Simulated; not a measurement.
# ScSEuF2, a composed functional: a self-consistent calculation at fixed positions

Program: an electronic-structure code (development build), plane waves with its own PAW datasets. The cell is a stack of two films. It was generated, and needn't be a real material.

## Input

Lengths are in Å, energies in eV and positions fractional. Keys for the starting density, mixing and convergence are left out.

```yaml
crystal:
  lattice:
    - [3.877369, -0.024293, 0.023387]
    - [1.959723, -3.348204, 0.041726]
    - [0.041195, -0.061084, 6.921163]
  atoms:
    - { symbol: Sc, position: [0.993553, 0.454665, 0.294807] }
    - { symbol: S, position: [0.318673, 0.785473, 0.09551] }
    - { symbol: Eu, position: [0.923345, 0.511972, 0.696321] }
    - { symbol: F, position: [0.255056, 0.837902, 0.838331] }
    - { symbol: F, position: [0.578109, 0.170075, 0.556608] }
kpoints:
  mp_grid: { grid: [5, 5, 3], shift: [0.0, 0.5, 0.5] }
magnetization:
  spin_polarized: false
scf:
  occupations: { method: fermi_dirac }
  lower_state_search: standard
hamiltonian:
  pseudopotentials: { kind: paw }
  xc: { exchange: r2scan, correlation: pbesol }
basis:
  ecutwfc: 500
```

## Result

- Free energy: -13463.1985 eV per cell, -2692.6397 eV per atom (its zero depends on the PAW datasets)
- Energy extrapolated to zero smearing: -13463.1440 eV per cell
- Valence electrons: 48
- k-points at the start of the run: 38
- Spin: not polarised

Electrons near each atom are the smooth valence density's integral over a sphere (radii in Å: Sc 1.40, S 1.32, Eu 1.40, F 0.96). The spheres may overlap, only waves up to 11 Å⁻¹ are summed, and the values aren't ionic charges.

| Atom | Electrons |
|---|---|
| Sc 1 | 9.53 |
| S 2 | 5.67 |
| Eu 3 | 14.91 |
| F 4 | 6.86 |
| F 5 | 6.76 |

Long-wave Fourier components of the smooth valence density, as its integral over the cell times exp(-iG·r), in electrons:

| h k l | d, Å | Re | Im |
|---|---|---|---|
| 0 0 1 | 6.920 | -6.05 | 9.70 |
| 0 0 2 | 3.460 | -11.4 | -5.00 |
| 1 1 0 | 3.370 | -9.21 | -5.85 |
| 0 1 0 | 3.336 | -10.8 | 1.79 |
| 1 0 0 | 3.334 | 9.77 | -0.67 |
| 1 1 1 | 3.053 | 10.3 | -6.32 |
| 0 1 1 | 3.026 | 1.42 | 8.99 |
| 1 1 -1 | 3.007 | 7.50 | -6.02 |
| 1 0 1 | 3.005 | -2.87 | -7.90 |
| 1 0 -1 | 3.002 | 0.61 | -9.69 |
| 0 1 -1 | 2.984 | 7.57 | 9.44 |
| 1 1 2 | 2.438 | 11.8 | 12.7 |
| 0 1 2 | 2.423 | 7.07 | -1.21 |
| 1 0 2 | 2.402 | -6.40 | 2.24 |

This state isn't known to be the ground state.
